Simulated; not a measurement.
# LaBi3NdIO4, r2SCAN: a self-consistent calculation at fixed positions

Program: an electronic-structure code (development build), plane waves with its own PAW datasets. The cell is a stack of two films. It was generated, and needn't be a real material.

## Input

Lengths are in Å, energies in eV and positions fractional. Keys for the starting density, mixing and convergence are left out.

```yaml
crystal:
  lattice:
    - [4.299953, 0.003526, -0.052323]
    - [0.003526, 4.342926, -0.035365]
    - [-0.149336, -0.100936, 12.472162]
  atoms:
    - { symbol: La, position: [0.765952, 0.503566, 0.156629] }
    - { symbol: Bi, position: [0.258256, 0.007591, 0.15825] }
    - { symbol: Bi, position: [0.221629, 0.602967, 0.865178] }
    - { symbol: Bi, position: [0.223231, 0.579963, 0.540011] }
    - { symbol: Nd, position: [0.734639, 0.106292, 0.379336] }
    - { symbol: I, position: [0.761039, 0.087054, 0.711134] }
    - { symbol: O, position: [0.236208, 0.106614, 0.943052] }
    - { symbol: O, position: [0.719564, 0.647885, 0.937592] }
    - { symbol: O, position: [0.243368, 0.104794, 0.473407] }
    - { symbol: O, position: [0.71145, 0.62102, 0.473414] }
kpoints:
  mp_grid: { grid: [4, 4, 2], shift: [0.0, 0.0, 0.5] }
magnetization:
  spin_polarized: false
scf:
  occupations: { method: fermi_dirac }
  lower_state_search: standard
hamiltonian:
  pseudopotentials: { kind: paw }
  xc: r2scan
basis:
  ecutwfc: 500
```

## Result

- Free energy: -60643.9024 eV per cell, -6064.3902 eV per atom (its zero depends on the PAW datasets)
- Energy extrapolated to zero smearing: -60643.6749 eV per cell
- Valence electrons: 111
- k-points at the start of the run: 16
- Spin: not polarised

Electrons near each atom are the smooth valence density's integral over a sphere (radii in Å: La 1.40, Bi 1.40, Nd 1.40, I 1.40, O 0.95). The spheres may overlap, only waves up to 11 Å⁻¹ are summed, and the values aren't ionic charges.

| Atom | Electrons |
|---|---|
| La 1 | 8.28 |
| Bi 2 | 13.10 |
| Bi 3 | 12.52 |
| Bi 4 | 12.59 |
| Nd 5 | 11.50 |
| I 6 | 15.10 |
| O 7 | 5.48 |
| O 8 | 5.52 |
| O 9 | 5.67 |
| O 10 | 5.66 |

Long-wave Fourier components of the smooth valence density, as its integral over the cell times exp(-iG·r), in electrons:

| h k l | d, Å | Re | Im |
|---|---|---|---|
| 0 0 1 | 12.468 | -4.98 | 2.99 |
| 0 0 2 | 6.234 | 7.52 | 2.90 |
| 0 1 0 | 4.343 | 6.79 | -0.20 |
| 1 0 0 | 4.299 | 2.06 | -3.02 |
| 0 0 3 | 4.156 | -22.7 | -1.58 |
| 0 1 -1 | 4.122 | 2.40 | 11.3 |
| 1 0 -1 | 4.095 | 0.67 | -11.7 |
| 0 1 1 | 4.080 | -5.35 | -1.07 |
| 1 0 1 | 4.034 | 0.28 | -5.43 |
| 0 1 -2 | 3.591 | -12.8 | 14.3 |
| 1 0 -2 | 3.580 | 0.94 | -13.9 |
| 0 1 2 | 3.537 | -17.5 | 4.10 |
| 1 0 2 | 3.500 | -2.74 | -15.7 |
| 0 0 4 | 3.117 | -5.12 | 25.0 |

This state isn't known to be the ground state.
